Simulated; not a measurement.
# PtNb, a composed functional: a self-consistent calculation at fixed positions

Program: an electronic-structure code (development build), plane waves with its own PAW datasets. The cell is a known structure type with other elements put in, at an estimated volume. It was generated, and needn't be a real material.

## Input

Lengths are in Å, energies in eV and positions fractional. Keys for the starting density, mixing and convergence are left out.

```yaml
crystal:
  lattice:
    - [3.104413, 0.0, 0.0]
    - [0.0, 3.104413, 0.0]
    - [0.0, 0.0, 3.446072]
  atoms:
    - { symbol: Pt, position: [0.0, 0.0, 0.0] }
    - { symbol: Nb, position: [0.5, 0.5, 0.5] }
kpoints:
  mp_grid: { grid: [4, 4, 4], shift: [0, 0, 0] }
magnetization:
  spin_polarized: false
scf:
  occupations: { method: fermi_dirac, width: 0.0265 }
hamiltonian:
  pseudopotentials: { kind: paw }
  xc:
    exchange: pbe
    correlation: pbe
    exx: { coeff: 0.301, omega: 0.129 }
basis:
  ecutwfc: 420
```

## Result

The hybrid ran on the mesh above. Its free energy and density were then corrected to a 6×6×5 mesh, by adding the change that a PBE run showed between the two meshes.

- Free energy: -17081.0678 eV per cell, -8540.5339 eV per atom (its zero depends on the PAW datasets)
- Valence electrons: 31
- k-points at the start of the run: 18
- Spin: not polarised

Electrons near each atom are the smooth valence density's integral over a sphere (radii in Å: Pt 1.40, Nb 1.40). The spheres may overlap, only waves up to 11 Å⁻¹ are summed, and the values aren't ionic charges.

| Atom | Electrons |
|---|---|
| Pt 1 | 17.25 |
| Nb 2 | 11.26 |

Long-wave Fourier components of the smooth valence density, as the integral over the cell of the density times exp(-iG·r), in electrons:

| h k l | d, Å | Re | Im |
|---|---|---|---|
| 0 0 1 | 3.446 | 4.46 | 0.00 |
| 0 1 0 | 3.104 | 4.32 | 0.00 |
| 1 0 0 | 3.104 | 4.32 | 0.00 |
| 0 1 1 | 2.307 | 12.7 | 0.00 |
| 0 1 -1 | 2.307 | 12.7 | 0.00 |
| 1 0 1 | 2.307 | 12.7 | 0.00 |
| 1 0 -1 | 2.307 | 12.7 | 0.00 |
| 1 1 0 | 2.195 | 11.6 | 0.00 |
| 1 -1 0 | 2.195 | 11.6 | 0.00 |
| 1 1 1 | 1.851 | 2.30 | 0.00 |
| 1 1 -1 | 1.851 | 2.30 | 0.00 |
| 1 -1 1 | 1.851 | 2.30 | 0.00 |
| 1 -1 -1 | 1.851 | 2.30 | 0.00 |
| 0 0 2 | 1.723 | 7.43 | 0.00 |

This state isn't known to be the ground state.
